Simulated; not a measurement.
# HgC4F6, r2SCAN: a self-consistent calculation at fixed positions

Program: an electronic-structure code (development build), plane waves with its own PAW datasets. The cell matches entry 4322527 of the Crystallography Open Database, at 1.045 times its volume per atom.

## Input

Lengths are in Å, energies in eV and positions fractional. Keys for the starting density, mixing and convergence are left out.

```yaml
crystal:
  lattice:
    - [5.029403, 0.0, 0.0]
    - [-1.716522, 5.558921, 0.0]
    - [-2.146751, -2.371248, 5.645515]
  atoms:
    - { symbol: Hg, position: [0.0, 0.0, 0.0] }
    - { symbol: C, position: [0.211, 0.131, 0.8091] }
    - { symbol: C, position: [0.789, 0.869, 0.1909] }
    - { symbol: F, position: [0.3881, 0.0127, 0.7443] }
    - { symbol: F, position: [0.6119, 0.9873, 0.2557] }
    - { symbol: C, position: [0.192, 0.324, 0.7372] }
    - { symbol: C, position: [0.808, 0.676, 0.2628] }
    - { symbol: F, position: [0.3306, 0.4104, 0.617] }
    - { symbol: F, position: [0.6694, 0.5896, 0.383] }
    - { symbol: F, position: [0.028, 0.4587, 0.7829] }
    - { symbol: F, position: [0.972, 0.5413, 0.2171] }
kpoints:
  mp_grid: { grid: [4, 4, 3], shift: [0.5, 0.0, 0.0] }
magnetization:
  spin_polarized: false
scf:
  occupations: { method: fermi_dirac }
  lower_state_search: "off"
hamiltonian:
  pseudopotentials: { kind: paw }
  xc: r2scan
basis:
  ecutwfc: 500
```

## Result

- Free energy: -19685.1377 eV per cell, -1789.5580 eV per atom (its zero depends on the PAW datasets)
- Energy extrapolated to zero smearing: -19685.1377 eV per cell
- Valence electrons: 78
- k-points at the start of the run: 24
- Spin: not polarised

Electrons near each atom are the smooth valence density's integral over a sphere (radii in Å: Hg 1.40, C 1.06, F 0.96). The spheres may overlap, only waves up to 11 Å⁻¹ are summed, and the values aren't ionic charges.

| Atom | Electrons |
|---|---|
| Hg 1 | 18.85 |
| C 2 | 4.72 |
| C 3 | 4.72 |
| F 4 | 6.82 |
| F 5 | 6.82 |
| C 6 | 5.46 |
| C 7 | 5.46 |
| F 8 | 6.90 |
| F 9 | 6.90 |
| F 10 | 6.85 |
| F 11 | 6.85 |

Long-wave Fourier components of the smooth valence density, as its integral over the cell times exp(-iG·r), in electrons:

| h k l | d, Å | Re | Im |
|---|---|---|---|
| 0 0 1 | 5.646 | 11.7 | 0.00 |
| 0 1 0 | 5.125 | 8.00 | 0.00 |
| 0 1 -1 | 4.841 | 4.58 | 0.00 |
| 1 0 -1 | 4.516 | -4.76 | 0.00 |
| 1 0 0 | 4.320 | 15.8 | 0.00 |
| 1 -1 0 | 4.294 | 15.6 | 0.00 |
| 1 -1 -1 | 3.616 | 8.01 | 0.00 |
| 1 -1 1 | 3.248 | 4.16 | 0.00 |
| 0 1 1 | 3.224 | 33.9 | 0.00 |
| 1 1 -1 | 3.198 | 7.56 | 0.00 |
| 1 0 -2 | 3.054 | 14.8 | 0.00 |
| 0 1 -2 | 3.015 | 12.8 | 0.00 |
| 1 0 1 | 2.876 | 40.8 | 0.00 |
| 0 0 2 | 2.823 | -13.8 | 0.00 |

This state isn't known to be the ground state.
